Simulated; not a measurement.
# In2O3, r2SCAN: a self-consistent calculation at fixed positions

Program: an electronic-structure code (development build), plane waves with its own PAW datasets. The cell is a known structure type with other elements put in, then strained and with its atoms displaced. It was generated, and needn't be a real material.

## Input

Lengths are in Å, energies in eV and positions fractional. Keys for the starting density, mixing and convergence are left out.

```yaml
crystal:
  lattice:
    - [3.800808, 0.022217, -0.036585]
    - [-1.881164, 3.250639, -0.013854]
    - [-0.05726, -0.058097, 5.794643]
  atoms:
    - { symbol: In, position: [0.339485, 0.677934, 0.233721] }
    - { symbol: In, position: [0.684512, 0.341028, 0.736417] }
    - { symbol: O, position: [0.228548, 0.249765, 0.003529] }
    - { symbol: O, position: [0.727935, 0.996314, 0.009132] }
    - { symbol: O, position: [0.996203, 0.733485, 0.999877] }
kpoints:
  mp_grid: { grid: [6, 6, 3], shift: [0.0, 0.5, 0.5] }
magnetization:
  spin_polarized: false
scf:
  occupations: { method: fermi_dirac }
  lower_state_search: "off"
hamiltonian:
  pseudopotentials: { kind: paw }
  xc: r2scan
basis:
  ecutwfc: 500
```

## Result

- Free energy: -12917.7196 eV per cell, -2583.5439 eV per atom (its zero depends on the PAW datasets)
- Energy extrapolated to zero smearing: -12917.6796 eV per cell
- Valence electrons: 44
- k-points at the start of the run: 54
- Spin: not polarised

Electrons near each atom are the smooth valence density's integral over a sphere (radii in Å: In 1.40, O 0.95). The spheres may overlap, only waves up to 11 Å⁻¹ are summed, and the values aren't ionic charges.

| Atom | Electrons |
|---|---|
| In 1 | 12.10 |
| In 2 | 11.58 |
| O 3 | 5.71 |
| O 4 | 5.76 |
| O 5 | 5.77 |

Long-wave Fourier components of the smooth valence density, as its integral over the cell times exp(-iG·r), in electrons:

| h k l | d, Å | Re | Im |
|---|---|---|---|
| 0 0 1 | 5.793 | 16.7 | -0.42 |
| 1 0 0 | 3.300 | -3.16 | 0.70 |
| 1 -1 0 | 3.267 | -5.27 | 0.71 |
| 0 1 0 | 3.261 | -3.92 | 0.60 |
| 1 0 -1 | 2.901 | 16.8 | -2.08 |
| 0 0 2 | 2.897 | -1.29 | -3.38 |
| 0 1 -1 | 2.866 | -8.71 | 2.29 |
| 1 -1 -1 | 2.854 | -9.11 | 1.91 |
| 1 -1 1 | 2.838 | 15.5 | 1.39 |
| 1 0 1 | 2.835 | -8.41 | -0.10 |
| 0 1 1 | 2.818 | 16.0 | 0.31 |
| 1 0 -2 | 2.206 | 8.01 | -1.31 |
| 0 1 -2 | 2.187 | 8.07 | -0.80 |
| 1 -1 -2 | 2.175 | 7.72 | -0.69 |

This state isn't known to be the ground state.
